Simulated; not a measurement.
# Ti2O2Cl2, LDA with spin-orbit coupling: a self-consistent calculation at fixed positions

Program: an electronic-structure code (development build), plane waves with its own PAW datasets. The cell is a known structure type with other elements put in, at an estimated volume. It was generated, and needn't be a real material.

## Input

Lengths are in Å, energies in eV and positions fractional. Keys for the starting density, mixing and convergence are left out.

```yaml
crystal:
  lattice:
    - [3.80276697, 0.0, 0.0]
    - [0.0, 8.06186712, 0.0]
    - [0.0, 0.0, 3.34643577]
  atoms:
    - { symbol: Ti, position: [0.0, 0.097, 0.5], spin: 1, spin_axis: [0.0, 0.0, 1.0] }
    - { symbol: Ti, position: [0.5, 0.903, 0.0], spin: 1, spin_axis: [0.0, 0.0, 1.0] }
    - { symbol: O, position: [0.0, 0.917, 0.0] }
    - { symbol: O, position: [0.5, 0.083, 0.5] }
    - { symbol: Cl, position: [0.0, 0.305, 0.0] }
    - { symbol: Cl, position: [0.5, 0.695, 0.5] }
kpoints:
  mp_grid: { grid: [5, 3, 5], shift: [0.5, 0.0, 0.0] }
magnetization:
  noncollinear: true
  spin_orbit: true
scf:
  occupations: { method: cold, width: 0.2184 }
hamiltonian:
  pseudopotentials: { kind: paw_fr }
  xc: lda
basis:
  ecutwfc: 420
```

## Result

- Free energy: -8108.4860 eV per cell, -1351.4143 eV per atom (its zero depends on the PAW datasets)
- Energy extrapolated to zero smearing: -8108.4901 eV per cell
- Valence electrons: 50
- k-points at the start of the run: 18
- Spin: spinor wavefunctions, with every site's spin moment under 0.01 μB

Electrons near each atom are the smooth valence density's integral over a sphere (radii in Å: Ti 1.40, O 0.95, Cl 1.28). The spheres may overlap, only waves up to 11 Å⁻¹ are summed, and the values aren't ionic charges.

| Atom | Electrons |
|---|---|
| Ti 1 | 11.64 |
| Ti 2 | 11.64 |
| O 3 | 5.74 |
| O 4 | 5.74 |
| Cl 5 | 6.25 |
| Cl 6 | 6.25 |

Long-wave Fourier components of the smooth valence density, as its integral over the cell times exp(-iG·r), in electrons:

| h k l | d, Å | Re | Im |
|---|---|---|---|
| 0 1 0 | 8.062 | 23.6 | 0.00 |
| 0 2 0 | 4.031 | 3.75 | 0.00 |
| 1 1 0 | 3.439 | 0.00 | -12.0 |
| 1 -1 0 | 3.439 | 0.00 | 12.0 |
| 0 1 1 | 3.091 | 0.00 | 6.12 |
| 0 1 -1 | 3.091 | 0.00 | 6.12 |
| 1 2 0 | 2.766 | 0.00 | -1.70 |
| 1 -2 0 | 2.766 | 0.00 | 1.70 |
| 0 3 0 | 2.687 | 1.65 | 0.00 |
| 0 2 1 | 2.575 | 0.00 | 22.3 |
| 0 2 -1 | 2.575 | 0.00 | 22.3 |
| 1 0 1 | 2.512 | 0.50 | 0.00 |
| 1 0 -1 | 2.512 | 0.50 | 0.00 |
| 1 1 1 | 2.398 | -4.80 | 0.00 |

This state isn't known to be the ground state.
